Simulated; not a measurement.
# O2Ho2Se, PBE: a self-consistent calculation at fixed positions

Program: an electronic-structure code (development build), plane waves with its own PAW datasets. The cell matches entry 2310836 of the Crystallography Open Database, at 1.044 times its volume per atom.

## Input

Lengths are in Å, energies in eV and positions fractional. Keys for the starting density, mixing and convergence are left out.

```yaml
crystal:
  lattice:
    - [3.861884, 0.0, 0.0]
    - [-1.930942, 3.344491, 0.0]
    - [0.0, 0.0, 6.863543]
  atoms:
    - { symbol: O, position: [0.3333, 0.6667, 0.62] }
    - { symbol: O, position: [0.6667, 0.3333, 0.38] }
    - { symbol: Ho, position: [0.3333, 0.6667, 0.29] }
    - { symbol: Ho, position: [0.6667, 0.3333, 0.71] }
    - { symbol: Se, position: [0.0, 0.0, 0.0] }
kpoints:
  mp_grid: { grid: [5, 5, 3], shift: [0.0, 0.0, 0.0] }
magnetization:
  spin_polarized: false
scf:
  occupations: { method: cold, width: 0.1061 }
  lower_state_search: "off"
hamiltonian:
  pseudopotentials: { kind: paw }
  xc: pbe
basis:
  ecutwfc: 420
```

## Result

- Free energy: -29245.6817 eV per cell, -5849.1363 eV per atom (its zero depends on the PAW datasets)
- Energy extrapolated to zero smearing: -29245.7172 eV per cell
- Valence electrons: 70
- k-points at the start of the run: 24
- Spin: not polarised

Electrons near each atom are the smooth valence density's integral over a sphere (radii in Å: O 0.95, Ho 1.40, Se 1.40). The spheres may overlap, only waves up to 11 Å⁻¹ are summed, and the values aren't ionic charges.

| Atom | Electrons |
|---|---|
| O 1 | 5.65 |
| O 2 | 5.65 |
| Ho 3 | 19.00 |
| Ho 4 | 19.00 |
| Se 5 | 15.09 |

Long-wave Fourier components of the smooth valence density, as its integral over the cell times exp(-iG·r), in electrons:

| h k l | d, Å | Re | Im |
|---|---|---|---|
| 0 0 1 | 6.864 | -2.97 | 0.00 |
| 0 0 2 | 3.432 | -13.4 | 0.00 |
| 0 1 0 | 3.345 | -7.72 | 0.00 |
| 1 0 0 | 3.345 | -7.72 | 0.00 |
| 1 -1 0 | 3.345 | -7.74 | 0.00 |
| 0 1 1 | 3.006 | 35.0 | 0.00 |
| 0 1 -1 | 3.006 | 0.28 | 0.00 |
| 1 0 1 | 3.006 | 0.28 | 0.00 |
| 1 0 -1 | 3.006 | 35.0 | 0.00 |
| 1 -1 1 | 3.006 | 35.0 | 0.00 |
| 1 -1 -1 | 3.006 | 0.29 | 0.00 |
| 0 1 2 | 2.395 | 15.9 | 0.00 |
| 0 1 -2 | 2.395 | 21.9 | 0.00 |
| 1 0 2 | 2.395 | 21.9 | 0.00 |

This state isn't known to be the ground state.
